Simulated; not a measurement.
# O4C4H2Li2MnBr2, a composed functional +U: a self-consistent calculation at fixed positions

Program: an electronic-structure code (development build), plane waves with its own PAW datasets. The cell is a stack of two films. It was generated, and needn't be a real material.

## Input

Lengths are in Å, energies in eV and positions fractional. Keys for the starting density, mixing and convergence are left out.

```yaml
crystal:
  lattice:
    - [3.506899, -0.064735, -0.047691]
    - [0.339336, -6.643425, -0.030521]
    - [-0.110533, 0.033531, 8.582784]
  atoms:
    - { symbol: O, position: [0.495732, 0.635905, 0.186446], spin: 0.0 }
    - { symbol: O, position: [0.805171, 0.249572, 0.394024], spin: 0.0 }
    - { symbol: O, position: [0.323976, 0.629861, 0.43534], spin: 0.0 }
    - { symbol: O, position: [0.976749, 0.257295, 0.132824], spin: 0.0 }
    - { symbol: C, position: [0.471511, 0.695367, 0.324798], spin: 0.0 }
    - { symbol: C, position: [0.821234, 0.184439, 0.255401], spin: 0.0 }
    - { symbol: C, position: [0.588066, 0.900864, 0.34565], spin: 0.0 }
    - { symbol: C, position: [0.701929, 0.993977, 0.22264], spin: 0.0 }
    - { symbol: H, position: [0.609093, 0.941057, 0.484792], spin: 0.0 }
    - { symbol: H, position: [0.740254, 0.950455, 0.102208], spin: 0.0 }
    - { symbol: Li, position: [0.024258, 0.516441, 0.108744], spin: 0.0 }
    - { symbol: Li, position: [0.299374, 0.365415, 0.470878], spin: 0.0 }
    - { symbol: Mn, position: [0.805403, 0.789879, 0.91676], spin: 4.5 }
    - { symbol: Br, position: [0.322096, 0.027432, 0.795132], spin: 0.0 }
    - { symbol: Br, position: [0.792872, 0.533551, 0.648927], spin: 0.0 }
kpoints:
  mp_grid: { grid: [5, 3, 2], shift: [0.5, 0.5, 0.0] }
magnetization:
  spin_polarized: true
scf:
  occupations: { method: fermi_dirac, width: 0.013 }
  lower_state_search: "off"
hamiltonian:
  pseudopotentials: { kind: paw }
  xc:
    exchange: { pbe: { weight: 1.0, kappa: 1.028, mu: 0.2424 } }
    correlation: { lda: 1.0 }
  hubbard:
    projectors: all-electron-ortho-atomic
    sites: [{ species: Mn, l: d, u_eff: 5.15 }]
basis:
  ecutwfc: 420
```

## Result

- Free energy: -13403.2761 eV per cell, -893.5517 eV per atom (its zero depends on the PAW datasets)
- Energy extrapolated to zero smearing: -13403.2761 eV per cell
- Valence electrons: 77
- k-points at the start of the run: 16
- Spin: collinear
- Total spin moment of the cell: about 5.0 μB

Electrons near each atom are the smooth valence density's integral over a sphere (radii in Å: O 0.95, C 1.06, H 0.66, Li 1.40, Mn 1.40, Br 1.40). The spheres may overlap, only waves up to 11 Å⁻¹ are summed, and the values aren't ionic charges. The spin moments are the program's own, from other spheres that don't overlap.

| Atom | Electrons | Spin moment, μB |
|---|---|---|
| O 1 | 6.05 | 0.01 |
| O 2 | 6.02 | 0.00 |
| O 3 | 6.12 | 0.00 |
| O 4 | 5.94 | 0.00 |
| C 5 | 6.08 | 0.00 |
| C 6 | 5.63 | 0.00 |
| C 7 | 4.66 | 0.00 |
| C 8 | 4.92 | 0.01 |
| H 9 | 0.73 | 0.00 |
| H 10 | 0.93 | 0.00 |
| Li 11 | 3.60 | 0.00 |
| Li 12 | 3.56 | 0.00 |
| Mn 13 | 13.75 | 3.92 |
| Br 14 | 6.15 | 0.05 |
| Br 15 | 6.12 | -0.03 |

Eigenvalues of the Hubbard occupation matrices (spin up; spin down):

- Mn 13 3d: 0.99 0.99 1.00 1.00 1.00; 0.02 0.03 0.03 0.07 0.10

Long-wave Fourier components of the smooth valence density, as its integral over the cell times exp(-iG·r), in electrons:

| h k l | d, Å | Re | Im |
|---|---|---|---|
| 0 0 1 | 8.580 | 2.35 | -13.8 |
| 0 1 0 | 6.636 | -0.45 | 11.4 |
| 0 1 -1 | 5.268 | 15.2 | 5.00 |
| 0 1 1 | 5.231 | 1.42 | 10.5 |
| 0 0 2 | 4.290 | -3.69 | 10.7 |
| 0 1 -2 | 3.615 | 5.33 | -5.90 |
| 0 1 2 | 3.591 | -15.9 | 13.7 |
| 1 0 0 | 3.498 | -1.11 | 16.3 |
| 0 2 0 | 3.318 | -10.8 | -4.34 |
| 1 0 -1 | 3.269 | 6.91 | 3.82 |
| 1 0 1 | 3.210 | 10.5 | 12.7 |
| 1 1 0 | 3.187 | -3.30 | -4.72 |
| 0 2 -1 | 3.102 | 0.76 | -1.10 |
| 0 2 1 | 3.087 | -12.4 | 10.3 |

This state isn't known to be the ground state.
